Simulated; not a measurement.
# Nd2Fe2Si4, r2SCAN: a self-consistent calculation at fixed positions

Program: an electronic-structure code (development build), plane waves with its own PAW datasets. The cell is a slab in vacuum. It was generated, and needn't be a real material.

## Input

Lengths are in Å, energies in eV and positions fractional. Keys for the starting density, mixing and convergence are left out.

```yaml
crystal:
  lattice:
    - [8.677632, 0.0, 0.0]
    - [0.000249, 3.860209, 0.0]
    - [0.0, 0.0, 20.38006396]
  atoms:
    - { symbol: Nd, position: [0.858125, 0.826765, 0.58292575] }
    - { symbol: Nd, position: [0.235696, 0.223284, 0.52179611] }
    - { symbol: Fe, position: [0.549735, 0.849367, 0.49706979] }
    - { symbol: Fe, position: [0.506659, 0.220827, 0.41707426] }
    - { symbol: Si, position: [0.098223, 0.768185, 0.4466526] }
    - { symbol: Si, position: [0.950733, 0.267791, 0.47242138] }
    - { symbol: Si, position: [0.400964, 0.670454, 0.42145587] }
    - { symbol: Si, position: [0.686048, 0.265708, 0.49578026] }
kpoints:
  mp_grid: { grid: [2, 5, 1], shift: [0.0, 0.0, 0.0] }
magnetization:
  spin_polarized: false
scf:
  occupations: { method: fermi_dirac, width: 0.0181 }
hamiltonian:
  pseudopotentials: { kind: paw }
  xc: r2scan
efield:
  axis: 3
  dipole_correction: true
basis:
  ecutwfc: 500
```

## Result

- Free energy: -26205.2562 eV per cell, -3275.6570 eV per atom (its zero depends on the PAW datasets)
- Energy extrapolated to zero smearing: -26205.2279 eV per cell
- Valence electrons: 76
- k-points at the start of the run: 6
- Spin: not polarised

Electrons near each atom are the smooth valence density's integral over a sphere (radii in Å: Nd 1.40, Fe 1.40, Si 1.40). The spheres may overlap, only waves up to 11 Å⁻¹ are summed, and the values aren't ionic charges.

| Atom | Electrons |
|---|---|
| Nd 1 | 11.54 |
| Nd 2 | 11.68 |
| Fe 3 | 16.29 |
| Fe 4 | 16.23 |
| Si 5 | 3.47 |
| Si 6 | 3.58 |
| Si 7 | 4.09 |
| Si 8 | 4.02 |

Long-wave Fourier components of the smooth valence density, as the integral over the cell of the density times exp(-iG·r), in electrons:

| h k l | d, Å | Re | Im |
|---|---|---|---|
| 0 0 1 | 20.380 | -70.0 | -3.49 |
| 0 0 2 | 10.190 | 54.1 | 6.05 |
| 1 0 0 | 8.678 | -18.9 | 2.76 |
| 1 0 1 | 7.984 | 13.9 | 9.69 |
| 1 0 -1 | 7.984 | 21.8 | -13.6 |
| 0 0 3 | 6.793 | -34.0 | -6.89 |
| 1 0 2 | 6.607 | -8.63 | -19.7 |
| 1 0 -2 | 6.607 | -20.9 | 19.2 |
| 1 0 3 | 5.349 | 4.97 | 24.1 |
| 1 0 -3 | 5.349 | 16.2 | -18.3 |
| 0 0 4 | 5.095 | 15.5 | 5.66 |
| 1 0 4 | 4.394 | -3.74 | -22.3 |
| 1 0 -4 | 4.394 | -9.27 | 12.2 |
| 2 0 0 | 4.339 | 15.1 | -1.99 |

This state isn't known to be the ground state. Spin polarisation was switched off, and a magnetic state may lie much lower.
